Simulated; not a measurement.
# Bi4Pb2CdS9, PBE: a self-consistent calculation at fixed positions

Program: an electronic-structure code (development build), plane waves with its own PAW datasets. The cell is strained, with displaced atoms. It was generated, and needn't be a real material.

## Input

Lengths are in Å, energies in eV and positions fractional. Keys for the starting density, mixing and convergence are left out.

```yaml
crystal:
  lattice:
    - [0.059421, 3.99628, 0.08093]
    - [6.462538, -1.900689, 0.085019]
    - [2.278478, -0.262702, -15.233972]
  atoms:
    - { symbol: Bi, position: [0.7449, 0.484904, 0.873334] }
    - { symbol: Bi, position: [0.235955, 0.497327, 0.127096] }
    - { symbol: Bi, position: [0.35012, 0.705082, 0.568783] }
    - { symbol: Bi, position: [0.660519, 0.304787, 0.436031] }
    - { symbol: Pb, position: [0.041656, 0.087489, 0.684128] }
    - { symbol: Pb, position: [0.952342, 0.912742, 0.309811] }
    - { symbol: Cd, position: [0.988876, 0.98442, 0.001507] }
    - { symbol: S, position: [0.644565, 0.283661, 0.034227] }
    - { symbol: S, position: [0.354264, 0.730328, 0.968911] }
    - { symbol: S, position: [0.117958, 0.210922, 0.841817] }
    - { symbol: S, position: [0.905932, 0.788588, 0.158854] }
    - { symbol: S, position: [0.015342, 0.998119, 0.501091] }
    - { symbol: S, position: [0.721925, 0.419838, 0.609911] }
    - { symbol: S, position: [0.287174, 0.588216, 0.381979] }
    - { symbol: S, position: [0.401074, 0.815725, 0.729449] }
    - { symbol: S, position: [0.6288, 0.187694, 0.269079] }
kpoints:
  mp_grid: { grid: [5, 3, 2], shift: [0.5, 0.0, 0.5] }
magnetization:
  spin_polarized: false
scf:
  occupations: { method: fermi_dirac }
  lower_state_search: "off"
hamiltonian:
  pseudopotentials: { kind: paw }
  xc: pbe
basis:
  ecutwfc: 420
```

## Result

- Free energy: -89777.7712 eV per cell, -5611.1107 eV per atom (its zero depends on the PAW datasets)
- Energy extrapolated to zero smearing: -89777.7699 eV per cell
- Valence electrons: 162
- k-points at the start of the run: 15
- Spin: not polarised

Electrons near each atom are the smooth valence density's integral over a sphere (radii in Å: Bi 1.40, Pb 1.40, Cd 1.40, S 1.32). The spheres may overlap, only waves up to 11 Å⁻¹ are summed, and the values aren't ionic charges.

| Atom | Electrons |
|---|---|
| Bi 1 | 12.61 |
| Bi 2 | 12.59 |
| Bi 3 | 12.69 |
| Bi 4 | 12.65 |
| Pb 5 | 12.00 |
| Pb 6 | 12.03 |
| Cd 7 | 18.64 |
| S 8 | 5.26 |
| S 9 | 5.28 |
| S 10 | 5.29 |
| S 11 | 5.33 |
| S 12 | 5.31 |
| S 13 | 5.29 |
| S 14 | 5.25 |
| S 15 | 5.30 |
| S 16 | 5.29 |

Long-wave Fourier components of the smooth valence density, as its integral over the cell times exp(-iG·r), in electrons:

| h k l | d, Å | Re | Im |
|---|---|---|---|
| 0 0 1 | 15.266 | 4.58 | -0.35 |
| 0 0 2 | 7.633 | 20.1 | -1.81 |
| 0 1 0 | 6.436 | 6.29 | 0.94 |
| 0 1 1 | 6.227 | 3.20 | 1.10 |
| 0 1 -1 | 5.673 | -1.88 | 0.60 |
| 0 1 2 | 5.269 | 8.58 | 0.09 |
| 0 0 3 | 5.089 | 15.3 | 1.42 |
| 0 1 -2 | 4.633 | -12.6 | 2.02 |
| 0 1 3 | 4.270 | 24.1 | 4.32 |
| 1 0 0 | 3.852 | 20.6 | 1.54 |
| 0 0 4 | 3.817 | -2.78 | -1.21 |
| 1 -1 0 | 3.776 | 15.3 | -0.57 |
| 0 1 -3 | 3.762 | 50.6 | 2.54 |
| 1 0 1 | 3.736 | 17.9 | -1.31 |

This state isn't known to be the ground state.
